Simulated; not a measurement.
# NaTlCs2Br6, a composed functional: a self-consistent calculation at fixed positions

Program: an electronic-structure code (development build), plane waves with its own PAW datasets. The cell is a known structure type with other elements put in, at an estimated volume. It was generated, and needn't be a real material.

## Input

Lengths are in Å, energies in eV and positions fractional. Keys for the starting density, mixing and convergence are left out.

```yaml
crystal:
  lattice:
    - [0.0, 5.536086, 5.536086]
    - [5.536086, 0.0, 5.536086]
    - [5.536086, 5.536086, 0.0]
  atoms:
    - { symbol: Na, position: [0.0, 0.0, 0.0] }
    - { symbol: Tl, position: [0.5, 0.5, 0.5] }
    - { symbol: Cs, position: [0.25, 0.25, 0.25] }
    - { symbol: Cs, position: [0.75, 0.75, 0.75] }
    - { symbol: Br, position: [0.7477, 0.2523, 0.2523] }
    - { symbol: Br, position: [0.2523, 0.7477, 0.2523] }
    - { symbol: Br, position: [0.2523, 0.7477, 0.7477] }
    - { symbol: Br, position: [0.7477, 0.2523, 0.7477] }
    - { symbol: Br, position: [0.2523, 0.2523, 0.7477] }
    - { symbol: Br, position: [0.7477, 0.7477, 0.2523] }
kpoints:
  mp_grid: { grid: [2, 2, 2], shift: [0, 0, 0] }
magnetization:
  spin_polarized: false
scf:
  occupations: { method: fermi_dirac }
hamiltonian:
  pseudopotentials: { kind: paw }
  xc: { preset: r2scan0, exx: 0.076 }
basis:
  ecutwfc: 500
```

## Result

The hybrid ran on the mesh above. Its free energy and density were then corrected to a 3×3×3 mesh, by adding the change that an r2SCAN run showed between the two meshes.

- Free energy: -41089.0567 eV per cell, -4108.9057 eV per atom (its zero depends on the PAW datasets)
- Valence electrons: 82
- k-points at the start of the run: 3
- Spin: not polarised

Electrons near each atom are the smooth valence density's integral over a sphere (radii in Å: Na 1.40, Tl 1.40, Cs 1.40, Br 1.40). The spheres may overlap, only waves up to 11 Å⁻¹ are summed, and the values aren't ionic charges.

| Atom | Electrons |
|---|---|
| Na 1 | 8.33 |
| Tl 2 | 11.13 |
| Cs 3 | 6.66 |
| Cs 4 | 6.66 |
| Br 5 | 6.11 |
| Br 6 | 6.11 |
| Br 7 | 6.11 |
| Br 8 | 6.11 |
| Br 9 | 6.11 |
| Br 10 | 6.11 |

Long-wave Fourier components of the smooth valence density, as its integral over the cell times exp(-iG·r), in electrons:

| h k l | d, Å | Re | Im |
|---|---|---|---|
| 0 0 1 | 6.393 | -3.28 | 0.00 |
| 0 1 0 | 6.393 | -3.28 | 0.00 |
| 1 0 0 | 6.393 | -3.28 | 0.00 |
| 1 1 1 | 6.393 | -3.28 | 0.00 |
| 0 1 1 | 5.536 | 16.8 | 0.00 |
| 1 0 1 | 5.536 | 16.8 | 0.00 |
| 1 1 0 | 5.536 | 16.8 | 0.00 |
| 0 1 -1 | 3.915 | 16.3 | 0.00 |
| 1 0 -1 | 3.915 | 16.3 | 0.00 |
| 1 1 2 | 3.915 | 16.3 | 0.00 |
| 1 2 1 | 3.915 | 16.3 | 0.00 |
| 1 -1 0 | 3.915 | 16.3 | 0.00 |
| 2 1 1 | 3.915 | 16.3 | 0.00 |
| 0 1 2 | 3.338 | -0.59 | 0.00 |

This state isn't known to be the ground state.
